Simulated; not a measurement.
# Ag8Se4, r2SCAN: a self-consistent calculation at fixed positions

Program: an electronic-structure code (development build), plane waves with its own PAW datasets. The cell is a known structure type with other elements put in, then strained and with its atoms displaced. It was generated, and needn't be a real material. It carries a charge of -1 e.

## Input

Lengths are in Å, energies in eV and positions fractional. Keys for the starting density, mixing and convergence are left out.

```yaml
crystal:
  lattice:
    - [7.804108, -0.029871, 0.064516]
    - [-0.016542, 4.265223, -0.008202]
    - [3.114628, -0.025399, 6.985683]
  atoms:
    - { symbol: Ag, position: [0.658954, 0.140358, 0.345717] }
    - { symbol: Ag, position: [0.872013, 0.642086, 0.113303] }
    - { symbol: Ag, position: [0.33472, 0.838912, 0.639686] }
    - { symbol: Ag, position: [0.153157, 0.298811, 0.876682] }
    - { symbol: Ag, position: [0.316391, 0.876797, 0.002655] }
    - { symbol: Ag, position: [0.202634, 0.308387, 0.50465] }
    - { symbol: Ag, position: [0.647932, 0.143427, 0.997413] }
    - { symbol: Ag, position: [0.842545, 0.607229, 0.52419] }
    - { symbol: Se, position: [0.028846, 0.162257, 0.238316] }
    - { symbol: Se, position: [0.456901, 0.669085, 0.249906] }
    - { symbol: Se, position: [0.982689, 0.910804, 0.75265] }
    - { symbol: Se, position: [0.515371, 0.371424, 0.72035] }
kpoints:
  mp_grid: { grid: [3, 4, 3], shift: [0.5, 0.0, 0.0] }
magnetization:
  spin_polarized: false
scf:
  occupations: { method: cold, width: 0.0281 }
  lower_state_search: "off"
hamiltonian:
  pseudopotentials: { kind: paw }
  xc: r2scan
total_charge: -1
basis:
  ecutwfc: 500
```

## Result

- Free energy: -82729.5386 eV per cell, -6894.1282 eV per atom (its zero depends on the PAW datasets)
- Energy extrapolated to zero smearing: -82729.5382 eV per cell
- Valence electrons: 217
- k-points at the start of the run: 19
- Spin: not polarised

Electrons near each atom are the smooth valence density's integral over a sphere (radii in Å: Ag 1.40, Se 1.40). The spheres may overlap, only waves up to 11 Å⁻¹ are summed, and the values aren't ionic charges.

| Atom | Electrons |
|---|---|
| Ag 1 | 18.16 |
| Ag 2 | 18.12 |
| Ag 3 | 18.32 |
| Ag 4 | 18.42 |
| Ag 5 | 18.20 |
| Ag 6 | 18.17 |
| Ag 7 | 18.07 |
| Ag 8 | 18.05 |
| Se 9 | 15.20 |
| Se 10 | 15.12 |
| Se 11 | 15.26 |
| Se 12 | 15.20 |

Long-wave Fourier components of the smooth valence density, as the integral over the cell of the density times exp(-iG·r), in electrons:

| h k l | d, Å | Re | Im |
|---|---|---|---|
| 1 0 0 | 7.101 | 1.24 | -9.76 |
| 0 0 1 | 6.960 | 3.47 | 2.74 |
| 1 0 1 | 6.497 | 28.9 | 2.01 |
| 0 1 0 | 4.265 | 9.12 | -9.76 |
| 1 0 -1 | 4.179 | -26.8 | -0.98 |
| 2 0 1 | 3.881 | 5.22 | -10.4 |
| 1 0 2 | 3.811 | 2.83 | -3.03 |
| 1 -1 0 | 3.665 | -3.43 | -5.90 |
| 1 1 0 | 3.648 | -4.28 | -9.56 |
| 0 1 -1 | 3.643 | 17.3 | 0.56 |
| 0 1 1 | 3.630 | 17.8 | 2.39 |
| 1 -1 1 | 3.579 | 5.91 | 12.8 |
| 1 1 1 | 3.552 | -2.52 | 4.29 |
| 2 0 0 | 3.551 | -3.62 | 4.54 |

This state isn't known to be the ground state.
